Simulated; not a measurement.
# HfSF, PBE: a self-consistent calculation at fixed positions

Program: an electronic-structure code (development build), plane waves with its own PAW datasets. The system is an isolated atom, molecule or cluster in a periodic box.

## Input

Lengths are in Å, energies in eV and positions fractional. Keys for the starting density, mixing and convergence are left out.

```yaml
crystal:
  lattice:
    - [13.154812, 0.0, 0.0]
    - [0.0, 13.546146, 0.0]
    - [0.0, 0.0, 12.558975]
  atoms:
    - { symbol: Hf, position: [0.422203329, 0.499965883, 0.435393874] }
    - { symbol: S, position: [0.584326953, 0.403664672, 0.452513869] }
    - { symbol: F, position: [0.415673047, 0.596335328, 0.564606126] }
kpoints:
  mp_grid: { grid: [1, 1, 1], shift: [0.0, 0.0, 0.0] }
magnetization:
  spin_polarized: true
scf:
  occupations: { method: fermi_dirac }
hamiltonian:
  pseudopotentials: { kind: paw }
  xc: pbe
basis:
  ecutwfc: 420
```

## Result

- Free energy: -17430.1407 eV per cell, -5810.0469 eV per atom (its zero depends on the PAW datasets)
- Energy extrapolated to zero smearing: -17430.1377 eV per cell
- Valence electrons: 39
- k-points at the start of the run: 1
- Spin: collinear
- Total spin moment of the cell: about 1.0 μB

Electrons near each atom are the smooth valence density's integral over a sphere (radii in Å: Hf 1.40, S 1.32, F 0.96). The spheres may overlap, only waves up to 11 Å⁻¹ are summed, and the values aren't ionic charges. The spin moments are the program's own, from other spheres that don't overlap.

| Atom | Electrons | Spin moment, μB |
|---|---|---|
| Hf 1 | 23.69 | 0.20 |
| S 2 | 5.08 | -0.03 |
| F 3 | 6.62 | -0.01 |

Long-wave Fourier components of the smooth valence density, as its integral over the cell times exp(-iG·r), in electrons:

| h k l | d, Å | Re | Im |
|---|---|---|---|
| 0 1 0 | 13.546 | -35.6 | 0.60 |
| 1 0 0 | 13.155 | -33.3 | -12.1 |
| 0 0 1 | 12.559 | -35.0 | -8.63 |
| 1 1 0 | 9.437 | 34.2 | 11.2 |
| 1 -1 0 | 9.437 | 26.8 | 12.3 |
| 0 1 1 | 9.210 | 29.4 | 8.05 |
| 0 1 -1 | 9.210 | 34.6 | -9.10 |
| 1 0 1 | 9.084 | 27.8 | 18.3 |
| 1 0 -1 | 9.084 | 32.0 | 3.40 |
| 1 1 1 | 7.545 | -26.1 | -17.1 |
| 1 1 -1 | 7.545 | -35.4 | -2.99 |
| 1 -1 1 | 7.545 | -23.8 | -18.8 |
| 1 -1 -1 | 7.545 | -24.4 | -3.35 |
| 0 2 0 | 6.773 | 27.4 | -1.42 |

This state isn't known to be the ground state.
